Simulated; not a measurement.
# Rb2Cl6V2, a composed functional: a self-consistent calculation at fixed positions

Program: an electronic-structure code (development build), plane waves with its own PAW datasets. The cell is strained, with displaced atoms. It was generated, and needn't be a real material.

## Input

Lengths are in Å, energies in eV and positions fractional. Keys for the starting density, mixing and convergence are left out.

```yaml
crystal:
  lattice:
    - [7.208638, 0.066915, -0.029194]
    - [-3.546369, 5.686313, -0.015542]
    - [-0.02478, -0.02954, 6.087228]
  atoms:
    - { symbol: Rb, position: [0.334332, 0.679605, 0.754643] }
    - { symbol: Rb, position: [0.680746, 0.307652, 0.281277] }
    - { symbol: Cl, position: [0.149849, 0.31583, 0.250752] }
    - { symbol: Cl, position: [0.845113, 0.15188, 0.717317] }
    - { symbol: Cl, position: [0.6709, 0.84789, 0.252766] }
    - { symbol: Cl, position: [0.83246, 0.640899, 0.759055] }
    - { symbol: Cl, position: [0.204617, 0.901905, 0.238672] }
    - { symbol: Cl, position: [0.318914, 0.164662, 0.757296] }
    - { symbol: V, position: [0.000992, 0.966991, 0.993135] }
    - { symbol: V, position: [0.975089, 0.00042, 0.473662] }
kpoints:
  mp_grid: { grid: [3, 3, 3], shift: [0.5, 0.5, 0.0] }
magnetization:
  spin_polarized: false
scf:
  occupations: { method: fermi_dirac }
  lower_state_search: "off"
hamiltonian:
  pseudopotentials: { kind: paw }
  xc: { exchange: slater, correlation: lyp }
basis:
  ecutwfc: 420
```

## Result

- Free energy: -18106.0680 eV per cell, -1810.6068 eV per atom (its zero depends on the PAW datasets)
- Energy extrapolated to zero smearing: -18105.8487 eV per cell
- Valence electrons: 86
- k-points at the start of the run: 14
- Spin: not polarised

Electrons near each atom are the smooth valence density's integral over a sphere (radii in Å: Rb 1.40, Cl 1.28, V 1.40). The spheres may overlap, only waves up to 11 Å⁻¹ are summed, and the values aren't ionic charges.

| Atom | Electrons |
|---|---|
| Rb 1 | 7.41 |
| Rb 2 | 7.43 |
| Cl 3 | 6.23 |
| Cl 4 | 6.23 |
| Cl 5 | 6.22 |
| Cl 6 | 6.19 |
| Cl 7 | 6.24 |
| Cl 8 | 6.16 |
| V 9 | 12.19 |
| V 10 | 12.33 |

Long-wave Fourier components of the smooth valence density, as its integral over the cell times exp(-iG·r), in electrons:

| h k l | d, Å | Re | Im |
|---|---|---|---|
| 1 0 0 | 6.152 | 22.2 | 1.40 |
| 0 0 1 | 6.087 | -1.35 | -1.39 |
| 1 -1 0 | 6.045 | 20.5 | 0.12 |
| 0 1 0 | 5.719 | 25.2 | -0.44 |
| 1 0 -1 | 4.353 | -2.07 | -3.45 |
| 1 0 1 | 4.301 | 2.53 | -4.67 |
| 1 -1 -1 | 4.292 | 1.45 | -3.96 |
| 1 -1 1 | 4.286 | 0.87 | -5.38 |
| 0 1 -1 | 4.189 | 3.73 | 8.70 |
| 0 1 1 | 4.147 | -4.03 | -0.08 |
| 2 -1 0 | 3.604 | 19.2 | -0.33 |
| 1 1 0 | 3.397 | 18.4 | -0.80 |
| 1 -2 0 | 3.343 | 18.9 | -2.05 |
| 2 -1 -1 | 3.112 | 0.68 | -3.95 |

This state isn't known to be the ground state.
